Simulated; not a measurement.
# TlPr3, PBE: a self-consistent calculation at fixed positions

Program: an electronic-structure code (development build), plane waves with its own PAW datasets. The cell matches entry 1538090 of the Crystallography Open Database, at 1.040 times its volume per atom.

## Input

Lengths are in Å, energies in eV and positions fractional. Keys for the starting density, mixing and convergence are left out.

```yaml
crystal:
  lattice:
    - [5.07594173, 0.0, 0.0]
    - [0.0, 5.07594173, 0.0]
    - [0.0, 0.0, 5.07594173]
  atoms:
    - { symbol: Tl, position: [0.0, 0.0, 0.0] }
    - { symbol: Pr, position: [0.0, 0.5, 0.5] }
    - { symbol: Pr, position: [0.5, 0.0, 0.5] }
    - { symbol: Pr, position: [0.5, 0.5, 0.0] }
kpoints:
  mp_grid: { grid: [4, 4, 4], shift: [0.0, 0.0, 0.0] }
magnetization:
  spin_polarized: true
scf:
  occupations: { method: fermi_dirac }
hamiltonian:
  pseudopotentials: { kind: paw }
  xc: pbe
basis:
  ecutwfc: 420
```

## Result

- Free energy: -32248.7293 eV per cell, -8062.1823 eV per atom (its zero depends on the PAW datasets)
- Energy extrapolated to zero smearing: -32248.4610 eV per cell
- Valence electrons: 52
- k-points at the start of the run: 36 (the crystal's symmetry wasn't imposed)
- Spin: collinear
- Total spin moment of the cell: about 8.3 μB

Electrons near each atom are the smooth valence density's integral over a sphere (radii in Å: Tl 1.40, Pr 1.40). The spheres may overlap, only waves up to 11 Å⁻¹ are summed, and the values aren't ionic charges. The spin moments are the program's own, from other spheres that don't overlap.

| Atom | Electrons | Spin moment, μB |
|---|---|---|
| Tl 1 | 11.34 | -0.05 |
| Pr 2 | 10.48 | 2.53 |
| Pr 3 | 10.48 | 2.53 |
| Pr 4 | 10.48 | 2.53 |

Long-wave Fourier components of the smooth valence density, as its integral over the cell times exp(-iG·r), in electrons:

| h k l | d, Å | Re | Im |
|---|---|---|---|
| 0 0 1 | 5.076 | 0.91 | 0.00 |
| 0 1 0 | 5.076 | 0.91 | 0.00 |
| 1 0 0 | 5.076 | 0.91 | 0.00 |
| 0 1 1 | 3.589 | 1.32 | 0.00 |
| 0 1 -1 | 3.589 | 1.32 | 0.00 |
| 1 0 1 | 3.589 | 1.32 | 0.00 |
| 1 0 -1 | 3.589 | 1.32 | 0.00 |
| 1 1 0 | 3.589 | 1.32 | 0.00 |
| 1 -1 0 | 3.589 | 1.32 | 0.00 |
| 1 1 1 | 2.931 | 22.9 | 0.00 |
| 1 1 -1 | 2.931 | 22.9 | 0.00 |
| 1 -1 1 | 2.931 | 22.9 | 0.00 |
| 1 -1 -1 | 2.931 | 22.9 | 0.00 |
| 0 0 2 | 2.538 | 18.5 | 0.00 |

This state isn't known to be the ground state. An open f shell has many self-consistent states, and a run often ends in a higher one.
